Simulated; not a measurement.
# Y2K2S4, r2SCAN: a self-consistent calculation at fixed positions

Program: an electronic-structure code (development build), plane waves with its own PAW datasets. The cell is strained, with displaced atoms. It was generated, and needn't be a real material.

## Input

Lengths are in Å, energies in eV and positions fractional. Keys for the starting density, mixing and convergence are left out.

```yaml
crystal:
  lattice:
    - [6.02334, 3.45802, 0.011559]
    - [-2.001355, 3.446892, -0.010067]
    - [0.016401, -2.309541, 7.264738]
  atoms:
    - { symbol: "Y", position: [0.221928, 0.765705, 0.480946] }
    - { symbol: "Y", position: [0.773756, 0.26568, 0.497133] }
    - { symbol: K, position: [0.013398, 0.969671, 0.983604] }
    - { symbol: K, position: [0.501032, 0.480799, 0.982111] }
    - { symbol: S, position: [0.139486, 0.33085, 0.70693] }
    - { symbol: S, position: [0.601104, 0.809731, 0.693129] }
    - { symbol: S, position: [0.361403, 0.169824, 0.309507] }
    - { symbol: S, position: [0.874412, 0.642102, 0.286276] }
kpoints:
  mp_grid: { grid: [3, 5, 3], shift: [0.0, 0.0, 0.0] }
magnetization:
  spin_polarized: false
scf:
  occupations: { method: fermi_dirac }
  lower_state_search: "off"
hamiltonian:
  pseudopotentials: { kind: paw }
  xc: r2scan
basis:
  ecutwfc: 500
```

## Result

- Free energy: -14444.3519 eV per cell, -1805.5440 eV per atom (its zero depends on the PAW datasets)
- Energy extrapolated to zero smearing: -14444.3519 eV per cell
- Valence electrons: 64
- k-points at the start of the run: 23
- Spin: not polarised

Electrons near each atom are the smooth valence density's integral over a sphere (radii in Å: Y 1.40, K 1.40, S 1.32). The spheres may overlap, only waves up to 11 Å⁻¹ are summed, and the values aren't ionic charges.

| Atom | Electrons |
|---|---|
| Y 1 | 8.93 |
| Y 2 | 8.78 |
| K 3 | 7.87 |
| K 4 | 7.87 |
| S 5 | 5.47 |
| S 6 | 5.39 |
| S 7 | 5.45 |
| S 8 | 5.49 |

Long-wave Fourier components of the smooth valence density, as the integral over the cell of the density times exp(-iG·r), in electrons:

| h k l | d, Å | Re | Im |
|---|---|---|---|
| 0 0 1 | 7.261 | -9.37 | 0.43 |
| 1 0 0 | 6.862 | 2.30 | -1.83 |
| 1 0 -1 | 5.422 | -1.71 | 1.31 |
| 1 0 1 | 4.643 | -1.70 | -1.28 |
| 0 1 -1 | 3.849 | -0.48 | 0.62 |
| 0 1 0 | 3.839 | -1.04 | 0.30 |
| 0 0 2 | 3.631 | 12.2 | 4.06 |
| 1 0 -2 | 3.436 | -0.34 | -0.25 |
| 2 0 0 | 3.431 | -0.30 | -1.21 |
| 1 -1 0 | 3.418 | 3.03 | -3.67 |
| 1 1 -1 | 3.409 | 0.23 | 1.86 |
| 1 -1 1 | 3.307 | 9.37 | 1.44 |
| 2 0 -1 | 3.305 | 10.1 | -3.44 |
| 1 1 0 | 3.286 | 10.2 | -1.12 |

This state isn't known to be the ground state.
